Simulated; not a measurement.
# Ca2CuO3, PBE +U: a self-consistent calculation at fixed positions

Program: an electronic-structure code (development build), plane waves with its own PAW datasets. The cell is strained, with displaced atoms. It was generated, and needn't be a real material.

## Input

Lengths are in Å, energies in eV and positions fractional. Keys for the starting density, mixing and convergence are left out.

```yaml
crystal:
  lattice:
    - [0.015997, 0.00719, 3.199122]
    - [0.00304, -3.691765, -0.008337]
    - [5.941064, 1.837365, -1.565354]
  atoms:
    - { symbol: Ca, position: [0.702899, 0.132665, 0.306611] }
    - { symbol: Ca, position: [0.366785, 0.860247, 0.669822] }
    - { symbol: Cu, position: [0.009459, 0.486341, 0.01378] }
    - { symbol: O, position: [0.891766, 0.277389, 0.662292] }
    - { symbol: O, position: [0.21978, 0.664459, 0.352212] }
    - { symbol: O, position: [0.987539, 0.027016, 0.966257] }
kpoints:
  mp_grid: { grid: [6, 5, 3], shift: [0.5, 0.5, 0.0] }
magnetization:
  spin_polarized: true
scf:
  occupations: { method: fermi_dirac }
hamiltonian:
  pseudopotentials: { kind: paw }
  xc: pbe
  hubbard:
    projectors: all-electron-ortho-atomic
    sites: [{ species: Cu, l: d, u_eff: 5.95 }]
total_charge: 2
basis:
  ecutwfc: 420
```

## Result

- Free energy: -11982.0217 eV per cell, -1997.0036 eV per atom (its zero depends on the PAW datasets)
- Energy extrapolated to zero smearing: -11981.9781 eV per cell
- Valence electrons: 55
- k-points at the start of the run: 45
- Spin: collinear
- Total spin moment of the cell: about 1.0 μB

Electrons near each atom are the smooth valence density's integral over a sphere (radii in Å: Ca 1.40, Cu 1.40, O 0.95). The spheres may overlap, only waves up to 11 Å⁻¹ are summed, and the values aren't ionic charges. The spin moments are the program's own, from other spheres that don't overlap.

| Atom | Electrons | Spin moment, μB |
|---|---|---|
| Ca 1 | 8.53 | 0.01 |
| Ca 2 | 8.95 | 0.01 |
| Cu 3 | 19.27 | -0.22 |
| O 4 | 5.45 | 0.58 |
| O 5 | 5.56 | 0.17 |
| O 6 | 5.62 | 0.30 |

Eigenvalues of the Hubbard occupation matrices (spin up; spin down):

- Cu 3 3d: 0.55 0.98 0.99 1.00 1.00; 0.81 0.98 0.98 0.99 0.99

Long-wave Fourier components of the smooth valence density, as its integral over the cell times exp(-iG·r), in electrons:

| h k l | d, Å | Re | Im |
|---|---|---|---|
| 0 0 1 | 5.950 | 9.57 | -0.54 |
| 0 1 0 | 3.528 | -5.39 | -2.50 |
| 0 1 -1 | 3.524 | -10.8 | -6.10 |
| 1 0 0 | 3.097 | 17.7 | -0.96 |
| 1 0 -1 | 3.082 | 16.0 | 0.74 |
| 0 0 2 | 2.975 | 7.55 | -1.41 |
| 0 1 1 | 2.705 | -11.6 | 0.31 |
| 0 1 -2 | 2.700 | -12.1 | -2.32 |
| 1 0 1 | 2.502 | 19.0 | 0.74 |
| 1 0 -2 | 2.478 | 17.9 | -1.20 |
| 1 -1 0 | 2.423 | -24.3 | 8.67 |
| 1 1 -1 | 2.412 | -25.4 | 0.79 |
| 1 -1 1 | 2.249 | -1.73 | 2.02 |
| 1 1 0 | 2.242 | -1.91 | -1.84 |

This state isn't known to be the ground state.
